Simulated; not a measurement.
# Pt2O4, r2SCAN: a self-consistent calculation at fixed positions

Program: an electronic-structure code (development build), plane waves with its own PAW datasets. The cell matches entry 1008935 of the Crystallography Open Database, at 0.987 times its volume per atom.

## Input

Lengths are in Å, energies in eV and positions fractional. Keys for the starting density, mixing and convergence are left out.

```yaml
crystal:
  lattice:
    - [4.4662542, 0.0, 0.0]
    - [0.0, 4.51702972, 0.0]
    - [0.0, 0.0, 3.12418762]
  atoms:
    - { symbol: Pt, position: [0.0, 0.0, 0.0] }
    - { symbol: Pt, position: [0.5, 0.5, 0.5] }
    - { symbol: O, position: [0.29, 0.31, 0.0] }
    - { symbol: O, position: [0.71, 0.69, 0.0] }
    - { symbol: O, position: [0.79, 0.19, 0.5] }
    - { symbol: O, position: [0.21, 0.81, 0.5] }
kpoints:
  mp_grid: { grid: [4, 4, 6], shift: [0.0, 0.0, 0.0] }
magnetization:
  spin_polarized: false
scf:
  occupations: { method: tetrahedron }
  lower_state_search: "off"
hamiltonian:
  pseudopotentials: { kind: paw }
  xc: r2scan
basis:
  ecutwfc: 500
```

## Result

- Free energy: -27340.7654 eV per cell, -4556.7942 eV per atom (its zero depends on the PAW datasets)
- Valence electrons: 60
- k-points at the start of the run: 36
- Spin: not polarised

Electrons near each atom are the smooth valence density's integral over a sphere (radii in Å: Pt 1.40, O 0.95). The spheres may overlap, only waves up to 11 Å⁻¹ are summed, and the values aren't ionic charges.

| Atom | Electrons |
|---|---|
| Pt 1 | 17.68 |
| Pt 2 | 17.68 |
| O 3 | 5.81 |
| O 4 | 5.81 |
| O 5 | 5.81 |
| O 6 | 5.81 |

Long-wave Fourier components of the smooth valence density, as its integral over the cell times exp(-iG·r), in electrons:

| h k l | d, Å | Re | Im |
|---|---|---|---|
| 1 1 0 | 3.176 | 23.8 | 0.00 |
| 1 -1 0 | 3.176 | 23.8 | 0.00 |
| 0 1 1 | 2.570 | 12.4 | 0.00 |
| 0 1 -1 | 2.570 | 12.4 | 0.00 |
| 1 0 1 | 2.560 | 14.3 | 0.00 |
| 1 0 -1 | 2.560 | 14.3 | 0.00 |
| 0 2 0 | 2.259 | 5.48 | 0.00 |
| 2 0 0 | 2.233 | 3.28 | 0.00 |
| 1 1 1 | 2.227 | -12.4 | 0.00 |
| 1 1 -1 | 2.227 | -12.4 | 0.00 |
| 1 -1 1 | 2.227 | 12.4 | 0.00 |
| 1 -1 -1 | 2.227 | 12.4 | 0.00 |
| 1 2 0 | 2.015 | 8.08 | 0.00 |
| 1 -2 0 | 2.015 | -8.08 | 0.00 |

This state isn't known to be the ground state.
